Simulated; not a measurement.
# Re4Be8, r2SCAN: a self-consistent calculation at fixed positions

Program: an electronic-structure code (development build), plane waves with its own PAW datasets. The cell is a known structure type with other elements put in, at an estimated volume. It was generated, and needn't be a real material.

## Input

Lengths are in Å, energies in eV and positions fractional. Keys for the starting density, mixing and convergence are left out.

```yaml
crystal:
  lattice:
    - [2.285736, 3.95901, 0.0]
    - [-2.285736, 3.95901, 0.0]
    - [0.0, 0.0, 7.527395]
  atoms:
    - { symbol: Re, position: [0.33333, 0.33334, 0.06681] }
    - { symbol: Re, position: [0.66667, 0.66666, 0.56681] }
    - { symbol: Re, position: [0.33333, 0.33334, 0.43319] }
    - { symbol: Re, position: [0.66667, 0.66666, 0.93319] }
    - { symbol: Be, position: [0.0, 0.0, 0.0] }
    - { symbol: Be, position: [0.0, 0.0, 0.5] }
    - { symbol: Be, position: [0.33977, 0.83011, 0.25] }
    - { symbol: Be, position: [0.16988, 0.16989, 0.75] }
    - { symbol: Be, position: [0.83012, 0.33976, 0.25] }
    - { symbol: Be, position: [0.66023, 0.16989, 0.75] }
    - { symbol: Be, position: [0.83012, 0.83011, 0.25] }
    - { symbol: Be, position: [0.16988, 0.66024, 0.75] }
kpoints:
  mp_grid: { grid: [5, 5, 3], shift: [0.0, 0.0, 0.0] }
magnetization:
  spin_polarized: false
scf:
  occupations: { method: fermi_dirac }
  lower_state_search: "off"
hamiltonian:
  pseudopotentials: { kind: paw }
  xc: r2scan
basis:
  ecutwfc: 500
```

## Result

- Free energy: -44272.8667 eV per cell, -3689.4056 eV per atom (its zero depends on the PAW datasets)
- Energy extrapolated to zero smearing: -44272.7975 eV per cell
- Valence electrons: 76
- k-points at the start of the run: 10
- Spin: not polarised

Electrons near each atom are the smooth valence density's integral over a sphere (radii in Å: Re 1.40, Be 1.31). The spheres may overlap, only waves up to 11 Å⁻¹ are summed, and the values aren't ionic charges.

| Atom | Electrons |
|---|---|
| Re 1 | 13.55 |
| Re 2 | 13.55 |
| Re 3 | 13.55 |
| Re 4 | 13.55 |
| Be 5 | 2.14 |
| Be 6 | 2.14 |
| Be 7 | 2.19 |
| Be 8 | 2.19 |
| Be 9 | 2.19 |
| Be 10 | 2.19 |
| Be 11 | 2.19 |
| Be 12 | 2.19 |

Long-wave Fourier components of the smooth valence density, as its integral over the cell times exp(-iG·r), in electrons:

| h k l | d, Å | Re | Im |
|---|---|---|---|
| 1 1 0 | 3.959 | -18.0 | 0.00 |
| 0 1 0 | 3.959 | -18.0 | 0.00 |
| 1 0 0 | 3.959 | -18.0 | 0.00 |
| 0 0 2 | 3.764 | 23.1 | 0.00 |
| 1 1 1 | 3.504 | 11.9 | 0.00 |
| 1 1 -1 | 3.504 | -11.9 | 0.00 |
| 0 1 1 | 3.504 | -11.9 | 0.00 |
| 0 1 -1 | 3.504 | 11.9 | 0.00 |
| 1 0 1 | 3.504 | -11.9 | 0.00 |
| 1 0 -1 | 3.504 | 11.9 | 0.00 |
| 0 1 2 | 2.728 | -9.29 | 0.00 |
| 0 1 -2 | 2.728 | -9.29 | 0.00 |
| 1 0 2 | 2.728 | -9.29 | 0.00 |
| 1 0 -2 | 2.728 | -9.29 | 0.00 |

This state isn't known to be the ground state.
